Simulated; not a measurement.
# H4PtNa2, PBE: a self-consistent calculation at fixed positions

Program: an electronic-structure code (development build), plane waves with its own PAW datasets. The cell matches entry 8104240 of the Crystallography Open Database, at 0.998 times its volume per atom.

## Input

Lengths are in Å, energies in eV and positions fractional. Keys for the starting density, mixing and convergence are left out.

```yaml
crystal:
  lattice:
    - [-2.633455, 2.633455, 3.398007]
    - [2.633455, -2.633455, 3.398007]
    - [2.633455, 2.633455, -3.398007]
  atoms:
    - { symbol: H, position: [0.214, 0.214, 0.428] }
    - { symbol: H, position: [0.214, 0.786, 0.0] }
    - { symbol: H, position: [0.786, 0.786, 0.572] }
    - { symbol: H, position: [0.786, 0.214, 0.0] }
    - { symbol: Pt, position: [0.0, 0.0, 0.0] }
    - { symbol: Na, position: [0.75, 0.25, 0.5] }
    - { symbol: Na, position: [0.25, 0.75, 0.5] }
kpoints:
  mp_grid: { grid: [4, 4, 5], shift: [0.0, 0.0, 0.0] }
magnetization:
  spin_polarized: false
scf:
  occupations: { method: gaussian, width: 0.1713 }
  lower_state_search: "off"
hamiltonian:
  pseudopotentials: { kind: paw }
  xc: pbe
basis:
  ecutwfc: 420
```

## Result

- Free energy: -15561.8098 eV per cell, -2223.1157 eV per atom (its zero depends on the PAW datasets)
- Energy extrapolated to zero smearing: -15561.8098 eV per cell
- Valence electrons: 40
- k-points at the start of the run: 27
- Spin: not polarised

Electrons near each atom are the smooth valence density's integral over a sphere (radii in Å: H 0.66, Pt 1.40, Na 1.40). The spheres may overlap, only waves up to 11 Å⁻¹ are summed, and the values aren't ionic charges.

| Atom | Electrons |
|---|---|
| H 1 | 0.74 |
| H 2 | 0.74 |
| H 3 | 0.74 |
| H 4 | 0.74 |
| Pt 5 | 17.54 |
| Na 6 | 8.25 |
| Na 7 | 8.25 |

Long-wave Fourier components of the smooth valence density, as its integral over the cell times exp(-iG·r), in electrons:

| h k l | d, Å | Re | Im |
|---|---|---|---|
| 0 1 0 | 4.163 | 14.5 | 0.00 |
| 0 1 -1 | 4.163 | 14.5 | 0.00 |
| 1 0 0 | 4.163 | 14.5 | 0.00 |
| 1 0 -1 | 4.163 | 14.5 | 0.00 |
| 0 0 1 | 3.724 | -1.38 | 0.00 |
| 1 -1 0 | 3.724 | -1.38 | 0.00 |
| 1 1 -1 | 3.398 | 1.21 | 0.00 |
| 1 -1 1 | 2.634 | 19.7 | 0.00 |
| 1 -1 -1 | 2.634 | 19.7 | 0.00 |
| 0 2 -1 | 2.510 | 21.3 | 0.00 |
| 1 1 0 | 2.510 | 21.3 | 0.00 |
| 1 1 -2 | 2.510 | 21.3 | 0.00 |
| 2 0 -1 | 2.510 | 21.3 | 0.00 |
| 0 1 1 | 2.226 | 7.05 | 0.00 |

This state isn't known to be the ground state.
